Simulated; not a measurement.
# Se2LuCs, a composed functional: a self-consistent calculation at fixed positions

Program: an electronic-structure code (development build), plane waves with its own PAW datasets. The cell is a known structure type with other elements put in, at an estimated volume. It was generated, and needn't be a real material.

## Input

Lengths are in Å, energies in eV and positions fractional. Keys for the starting density, mixing and convergence are left out.

```yaml
crystal:
  lattice:
    - [4.176943, 0.0, 0.0]
    - [-2.088471, 3.617342, 0.0]
    - [0.0, -2.411558, 7.901884]
  atoms:
    - { symbol: Se, position: [0.2322, 0.4644, 0.6966] }
    - { symbol: Se, position: [0.7678, 0.5356, 0.3034] }
    - { symbol: Lu, position: [0.5, 0.0, 0.5] }
    - { symbol: Cs, position: [0.0, 0.0, 0.0] }
kpoints:
  mp_grid: { grid: [5, 5, 3], shift: [0.0, 0.5, 0.0] }
magnetization:
  spin_polarized: false
scf:
  occupations: { method: fermi_dirac, width: 0.0611 }
  lower_state_search: "off"
hamiltonian:
  pseudopotentials: { kind: paw }
  xc:
    exchange: { pbe: { weight: 1.0, kappa: 1.015, mu: 0.1775 } }
    correlation: lyp
basis:
  ecutwfc: 420
```

## Result

- Free energy: -31198.6897 eV per cell, -7799.6724 eV per atom (its zero depends on the PAW datasets)
- Energy extrapolated to zero smearing: -31198.6897 eV per cell
- Valence electrons: 66
- k-points at the start of the run: 24
- Spin: not polarised

Electrons near each atom are the smooth valence density's integral over a sphere (radii in Å: Se 1.40, Lu 1.40, Cs 1.40). The spheres may overlap, only waves up to 11 Å⁻¹ are summed, and the values aren't ionic charges.

| Atom | Electrons |
|---|---|
| Se 1 | 15.16 |
| Se 2 | 15.16 |
| Lu 3 | 22.76 |
| Cs 4 | 6.70 |

Long-wave Fourier components of the smooth valence density, as the integral over the cell of the density times exp(-iG·r), in electrons:

| h k l | d, Å | Re | Im |
|---|---|---|---|
| 0 0 1 | 7.902 | -25.8 | 0.00 |
| 0 0 2 | 3.951 | 4.14 | 0.00 |
| 1 0 0 | 3.576 | -11.9 | 0.00 |
| 1 -1 0 | 3.576 | -11.9 | 0.00 |
| 0 1 -1 | 3.576 | -11.9 | 0.00 |
| 1 0 -1 | 3.460 | -0.99 | 0.00 |
| 1 -1 1 | 3.460 | -0.99 | 0.00 |
| 0 1 0 | 3.460 | -0.99 | 0.00 |
| 1 0 1 | 3.088 | 40.8 | 0.00 |
| 0 1 -2 | 3.088 | 40.8 | 0.00 |
| 1 -1 -1 | 3.088 | 40.8 | 0.00 |
| 1 0 -2 | 2.876 | -2.70 | 0.00 |
| 1 -1 2 | 2.876 | -2.70 | 0.00 |
| 0 1 1 | 2.876 | -2.70 | 0.00 |

This state isn't known to be the ground state.
